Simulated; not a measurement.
# SbMnRh, a composed functional: a self-consistent calculation at fixed positions

Program: an electronic-structure code (development build), plane waves with its own PAW datasets. The cell is a crystal's, with a point defect. It was generated, and needn't be a real material.

## Input

Lengths are in Å, energies in eV and positions fractional. Keys for the starting density, mixing and convergence are left out.

```yaml
crystal:
  lattice:
    - [0.03596, 3.224083, 3.131936]
    - [3.239586, -0.000885, 3.16878]
    - [3.173111, 3.194452, 0.06559]
  atoms:
    - { symbol: Sb, position: [0.002884, 0.007526, 0.007385] }
    - { symbol: Mn, position: [0.29419, 0.223846, 0.262512], spin: 4.5 }
    - { symbol: Rh, position: [0.50552, 0.509642, 0.493703], spin: 1.0 }
kpoints:
  mp_grid: { grid: [3, 3, 3], shift: [0, 0, 0] }
magnetization:
  spin_polarized: true
scf:
  occupations: { method: gaussian, width: 0.1616 }
hamiltonian:
  pseudopotentials: { kind: paw }
  xc:
    exchange: pbe
    correlation: pbe
    exx: { coeff: 0.264, omega: 0.234 }
basis:
  ecutwfc: 420
```

## Result

The hybrid ran on the mesh above. Its free energy and density were then corrected to a 5×5×5 mesh, by adding the change that a PBE run showed between the two meshes.

- Free energy: -16791.9770 eV per cell, -5597.3257 eV per atom (its zero depends on the PAW datasets)
- Valence electrons: 47
- k-points at the start of the run: 14
- Spin: collinear
- Total spin moment of the cell: about 5.0 μB

Electrons near each atom are the smooth valence density's integral over a sphere (radii in Å: Sb 1.40, Mn 1.40, Rh 1.40). The spheres may overlap, only waves up to 11 Å⁻¹ are summed, and the values aren't ionic charges. The spin moments are the program's own, from other spheres that don't overlap.

| Atom | Electrons | Spin moment, μB |
|---|---|---|
| Sb 1 | 13.10 | -0.06 |
| Mn 2 | 14.22 | 4.12 |
| Rh 3 | 16.07 | 0.90 |

Long-wave Fourier components of the smooth valence density, as its integral over the cell times exp(-iG·r), in electrons:

| h k l | d, Å | Re | Im |
|---|---|---|---|
| 0 1 0 | 3.702 | -0.24 | -11.1 |
| 1 1 1 | 3.701 | 0.00 | 10.8 |
| 1 0 0 | 3.644 | -5.28 | -10.7 |
| 0 0 1 | 3.599 | -3.03 | -12.3 |
| 1 0 1 | 3.209 | 10.6 | 3.24 |
| 0 1 1 | 3.187 | 9.83 | -2.03 |
| 1 1 0 | 3.116 | 9.61 | -0.45 |
| 1 -1 0 | 2.273 | 22.4 | -3.22 |
| 1 2 1 | 2.265 | 23.0 | -2.23 |
| 1 1 2 | 2.251 | 22.6 | -3.42 |
| 2 1 1 | 2.246 | 21.9 | -5.37 |
| 0 1 -1 | 2.225 | 22.4 | 1.22 |
| 1 0 -1 | 2.193 | 22.1 | -2.01 |
| 0 2 1 | 1.940 | -2.58 | 6.75 |

This state isn't known to be the ground state.
